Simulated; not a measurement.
# PrBRh3, RPBE: a self-consistent calculation at fixed positions

Program: an electronic-structure code (development build), plane waves with its own PAW datasets. The cell is strained, with displaced atoms. It was generated, and needn't be a real material.

## Input

Lengths are in Å, energies in eV and positions fractional. Keys for the starting density, mixing and convergence are left out.

```yaml
crystal:
  lattice:
    - [4.130179, 0.014085, -0.038683]
    - [0.014085, 4.054169, -0.031947]
    - [-0.038683, -0.031947, 4.154397]
  atoms:
    - { symbol: Pr, position: [0.948642, 0.024657, 0.00639] }
    - { symbol: B, position: [0.507013, 0.520649, 0.507668] }
    - { symbol: Rh, position: [0.065479, 0.482974, 0.502772] }
    - { symbol: Rh, position: [0.468563, 0.034953, 0.504823] }
    - { symbol: Rh, position: [0.543824, 0.539576, 0.017835] }
kpoints:
  mp_grid: { grid: [4, 5, 4], shift: [0.0, 0.5, 0.0] }
magnetization:
  spin_polarized: false
scf:
  occupations: { method: fermi_dirac }
  lower_state_search: "off"
hamiltonian:
  pseudopotentials: { kind: paw }
  xc: rpbe
basis:
  ecutwfc: 420
```

## Result

- Free energy: -26334.0271 eV per cell, -5266.8054 eV per atom (its zero depends on the PAW datasets)
- Energy extrapolated to zero smearing: -26333.8510 eV per cell
- Valence electrons: 67
- k-points at the start of the run: 42
- Spin: not polarised

Electrons near each atom are the smooth valence density's integral over a sphere (radii in Å: Pr 1.40, B 1.15, Rh 1.40). The spheres may overlap, only waves up to 11 Å⁻¹ are summed, and the values aren't ionic charges.

| Atom | Electrons |
|---|---|
| Pr 1 | 10.75 |
| B 2 | 3.84 |
| Rh 3 | 16.82 |
| Rh 4 | 16.79 |
| Rh 5 | 16.69 |

Long-wave Fourier components of the smooth valence density, as the integral over the cell of the density times exp(-iG·r), in electrons:

| h k l | d, Å | Re | Im |
|---|---|---|---|
| 0 0 1 | 4.154 | -7.17 | -1.09 |
| 1 0 0 | 4.130 | -7.85 | -1.63 |
| 0 1 0 | 4.054 | -6.98 | -2.02 |
| 1 0 -1 | 2.956 | -3.47 | 10.2 |
| 0 1 -1 | 2.924 | -3.66 | 4.00 |
| 1 1 0 | 2.903 | -4.85 | -1.15 |
| 1 0 1 | 2.902 | -2.45 | 11.5 |
| 1 -1 0 | 2.883 | -2.18 | 3.24 |
| 0 1 1 | 2.879 | -3.02 | 5.93 |
| 1 1 -1 | 2.407 | 27.5 | -4.99 |
| 1 -1 -1 | 2.371 | 25.7 | 1.95 |
| 1 -1 1 | 2.366 | 25.7 | -0.86 |
| 1 1 1 | 2.353 | 25.6 | -7.50 |
| 0 0 2 | 2.077 | 24.2 | -2.52 |

This state isn't known to be the ground state. Spin polarisation was switched off, and a magnetic state may lie much lower.
